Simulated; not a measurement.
# CsSbF6, a composed functional: a self-consistent calculation at fixed positions

Program: an electronic-structure code (development build), plane waves with its own PAW datasets. The cell is a known structure type with other elements put in, at an estimated volume, with no exact symmetry. It was generated, and needn't be a real material.

## Input

Lengths are in Å, energies in eV and positions fractional. Keys for the starting density, mixing and convergence are left out.

```yaml
crystal:
  lattice:
    - [3.94666485, 2.30723321, 2.66409975]
    - [-4.09427989, 2.360707, 2.8316445]
    - [-0.02749778, -4.52706933, 2.63114729]
  atoms:
    - { symbol: Cs, position: [0.515324, 0.517423, 0.50684] }
    - { symbol: Sb, position: [0.012226, 0.019565, 0.990721] }
    - { symbol: F, position: [0.175202, 0.285924, 0.912089] }
    - { symbol: F, position: [0.917575, 0.205921, 0.323775] }
    - { symbol: F, position: [0.294445, 0.901433, 0.200384] }
    - { symbol: F, position: [0.780832, 0.73447, 0.107882] }
    - { symbol: F, position: [0.076362, 0.801085, 0.724075] }
    - { symbol: F, position: [0.733312, 0.097105, 0.82764] }
kpoints:
  mp_grid: { grid: [4, 4, 4], shift: [0.0, 0.0, 0.5] }
magnetization:
  spin_polarized: false
scf:
  occupations: { method: methfessel_paxton, width: 0.065 }
  lower_state_search: "off"
hamiltonian:
  pseudopotentials: { kind: paw }
  xc:
    exchange: { pbe: { weight: 1.0, kappa: 0.972, mu: 0.1812 } }
    correlation: { pbe: { weight: 1.0, beta: 0.0851 } }
basis:
  ecutwfc: 420
```

## Result

- Free energy: -16902.7297 eV per cell, -2112.8412 eV per atom (its zero depends on the PAW datasets)
- Energy extrapolated to zero smearing: -16902.7297 eV per cell
- Valence electrons: 66
- k-points at the start of the run: 32
- Spin: not polarised

Electrons near each atom are the smooth valence density's integral over a sphere (radii in Å: Cs 1.40, Sb 1.40, F 0.96). The spheres may overlap, only waves up to 11 Å⁻¹ are summed, and the values aren't ionic charges.

| Atom | Electrons |
|---|---|
| Cs 1 | 6.70 |
| Sb 2 | 14.86 |
| F 3 | 6.84 |
| F 4 | 6.67 |
| F 5 | 6.70 |
| F 6 | 6.68 |
| F 7 | 6.77 |
| F 8 | 6.86 |

Long-wave Fourier components of the smooth valence density, as its integral over the cell times exp(-iG·r), in electrons:

| h k l | d, Å | Re | Im |
|---|---|---|---|
| 0 1 0 | 5.435 | 18.2 | -0.61 |
| 1 0 0 | 5.207 | 19.0 | 0.79 |
| 0 0 1 | 5.153 | 17.4 | 0.27 |
| 1 -1 0 | 4.018 | 14.4 | 3.44 |
| 0 1 -1 | 3.995 | 13.6 | -0.98 |
| 1 0 -1 | 3.953 | 12.8 | -3.69 |
| 1 1 0 | 3.546 | 15.1 | -4.05 |
| 0 1 1 | 3.527 | 17.0 | -0.64 |
| 1 0 1 | 3.429 | 13.6 | 1.71 |
| 1 1 -1 | 3.198 | 11.5 | -2.40 |
| 1 -1 -1 | 3.196 | 10.8 | 0.70 |
| 1 -1 1 | 3.142 | 11.5 | 2.37 |
| 0 2 0 | 2.717 | -4.68 | -0.81 |
| 1 1 1 | 2.706 | -17.6 | 1.97 |

This state isn't known to be the ground state.
